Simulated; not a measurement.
# GaHSnBa, a composed functional: a self-consistent calculation at fixed positions

Program: an electronic-structure code (development build), plane waves with its own PAW datasets. The cell is strained, with displaced atoms. It was generated, and needn't be a real material.

## Input

Lengths are in Å, energies in eV and positions fractional. Keys for the starting density, mixing and convergence are left out.

```yaml
crystal:
  lattice:
    - [4.550458, -0.041694, 0.129434]
    - [-2.311337, 4.041871, 0.000731]
    - [0.152953, 0.089306, 5.600912]
  atoms:
    - { symbol: Ga, position: [0.671547, 0.349131, 0.588497] }
    - { symbol: H, position: [0.663979, 0.323005, 0.907226] }
    - { symbol: Sn, position: [0.338364, 0.659258, 0.463969] }
    - { symbol: Ba, position: [0.004502, 0.008917, 0.994265] }
kpoints:
  mp_grid: { grid: [5, 5, 3], shift: [0.0, 0.0, 0.5] }
magnetization:
  spin_polarized: false
scf:
  occupations: { method: fermi_dirac }
  lower_state_search: "off"
hamiltonian:
  pseudopotentials: { kind: paw }
  xc: { exchange: r2scan, correlation: pbe }
basis:
  ecutwfc: 500
```

## Result

- Free energy: -15810.2499 eV per cell, -3952.5625 eV per atom (its zero depends on the PAW datasets)
- Energy extrapolated to zero smearing: -15810.2487 eV per cell
- Valence electrons: 38
- k-points at the start of the run: 38
- Spin: not polarised

Electrons near each atom are the smooth valence density's integral over a sphere (radii in Å: Ga 1.40, H 0.66, Sn 1.40, Ba 1.40). The spheres may overlap, only waves up to 11 Å⁻¹ are summed, and the values aren't ionic charges.

| Atom | Electrons |
|---|---|
| Ga 1 | 12.03 |
| H 2 | 0.67 |
| Sn 3 | 12.31 |
| Ba 4 | 7.34 |

Long-wave Fourier components of the smooth valence density, as its integral over the cell times exp(-iG·r), in electrons:

| h k l | d, Å | Re | Im |
|---|---|---|---|
| 0 0 1 | 5.592 | -13.5 | 4.17 |
| 0 1 0 | 4.019 | -6.79 | -0.95 |
| 1 -1 0 | 3.990 | -4.29 | -0.74 |
| 1 0 0 | 3.923 | -5.64 | 1.14 |
| 0 1 1 | 3.316 | 19.4 | -3.38 |
| 1 0 1 | 3.314 | 5.53 | -0.73 |
| 1 -1 1 | 3.300 | 17.6 | -2.36 |
| 0 1 -1 | 3.214 | 6.62 | 0.48 |
| 1 -1 -1 | 3.198 | 3.96 | 0.57 |
| 1 0 -1 | 3.119 | 17.6 | 1.84 |
| 0 0 2 | 2.796 | 13.9 | -3.68 |
| 1 0 2 | 2.350 | 5.21 | 0.12 |
| 0 1 2 | 2.332 | -10.7 | 4.06 |
| 1 -2 0 | 2.328 | 16.2 | 0.59 |

This state isn't known to be the ground state.
